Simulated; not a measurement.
# Yb6Sn10, PBE: a self-consistent calculation at fixed positions

Program: an electronic-structure code (development build), plane waves with its own PAW datasets. The cell is strained, with displaced atoms. It was generated, and needn't be a real material.

## Input

Lengths are in Å, energies in eV and positions fractional. Keys for the starting density, mixing and convergence are left out.

```yaml
crystal:
  lattice:
    - [4.929411, 4.021997, -0.054205]
    - [5.044282, -4.165356, -0.048422]
    - [0.10446, 0.007346, -10.174167]
  atoms:
    - { symbol: Yb, position: [0.130814, 0.883661, 0.779551] }
    - { symbol: Yb, position: [0.892172, 0.093551, 0.223764] }
    - { symbol: Yb, position: [0.330425, 0.239522, 0.984637] }
    - { symbol: Yb, position: [0.726338, 0.722696, 0.490742] }
    - { symbol: Yb, position: [0.73825, 0.683294, 0.006442] }
    - { symbol: Yb, position: [0.250585, 0.286028, 0.509999] }
    - { symbol: Sn, position: [0.9789, 0.501418, 0.749647] }
    - { symbol: Sn, position: [0.985851, 0.608837, 0.2676] }
    - { symbol: Sn, position: [0.457994, 0.020058, 0.248759] }
    - { symbol: Sn, position: [0.55795, 0.051444, 0.73608] }
    - { symbol: Sn, position: [0.862998, 0.18985, 0.563487] }
    - { symbol: Sn, position: [0.148677, 0.812073, 0.102819] }
    - { symbol: Sn, position: [0.236596, 0.826171, 0.40338] }
    - { symbol: Sn, position: [0.855025, 0.175661, 0.94584] }
    - { symbol: Sn, position: [0.546669, 0.460723, 0.7322] }
    - { symbol: Sn, position: [0.528676, 0.480682, 0.2465] }
kpoints:
  mp_grid: { grid: [3, 3, 2], shift: [0.5, 0.5, 0.0] }
magnetization:
  spin_polarized: false
scf:
  occupations: { method: fermi_dirac }
  lower_state_search: "off"
hamiltonian:
  pseudopotentials: { kind: paw }
  xc: pbe
basis:
  ecutwfc: 420
```

## Result

- Free energy: -143014.0751 eV per cell, -8938.3797 eV per atom (its zero depends on the PAW datasets)
- Energy extrapolated to zero smearing: -143013.8090 eV per cell
- Valence electrons: 284
- k-points at the start of the run: 10
- Spin: not polarised

Electrons near each atom are the smooth valence density's integral over a sphere (radii in Å: Yb 1.40, Sn 1.40). The spheres may overlap, only waves up to 11 Å⁻¹ are summed, and the values aren't ionic charges.

| Atom | Electrons |
|---|---|
| Yb 1 | 22.10 |
| Yb 2 | 22.32 |
| Yb 3 | 22.04 |
| Yb 4 | 22.08 |
| Yb 5 | 22.04 |
| Yb 6 | 22.11 |
| Sn 7 | 12.39 |
| Sn 8 | 12.58 |
| Sn 9 | 12.45 |
| Sn 10 | 12.42 |
| Sn 11 | 12.38 |
| Sn 12 | 12.62 |
| Sn 13 | 12.45 |
| Sn 14 | 12.40 |
| Sn 15 | 12.41 |
| Sn 16 | 12.26 |

Long-wave Fourier components of the smooth valence density, as its integral over the cell times exp(-iG·r), in electrons:

| h k l | d, Å | Re | Im |
|---|---|---|---|
| 0 0 1 | 10.172 | 4.24 | -4.69 |
| 0 1 0 | 6.416 | 16.6 | -1.31 |
| 1 0 0 | 6.239 | 17.3 | 6.61 |
| 0 1 1 | 5.456 | 19.0 | -7.90 |
| 0 1 -1 | 5.398 | -2.63 | 5.50 |
| 1 0 1 | 5.353 | 7.52 | 2.49 |
| 1 0 -1 | 5.285 | -3.87 | 5.34 |
| 0 0 2 | 5.086 | -0.59 | -1.11 |
| 1 1 0 | 4.985 | -10.0 | -0.85 |
| 1 1 1 | 4.513 | 13.0 | 1.11 |
| 1 1 -1 | 4.440 | 9.20 | 11.4 |
| 1 -1 0 | 4.092 | 36.3 | -30.0 |
| 0 1 2 | 4.009 | -25.9 | -8.12 |
| 1 0 2 | 3.970 | 2.72 | 0.78 |

This state isn't known to be the ground state.
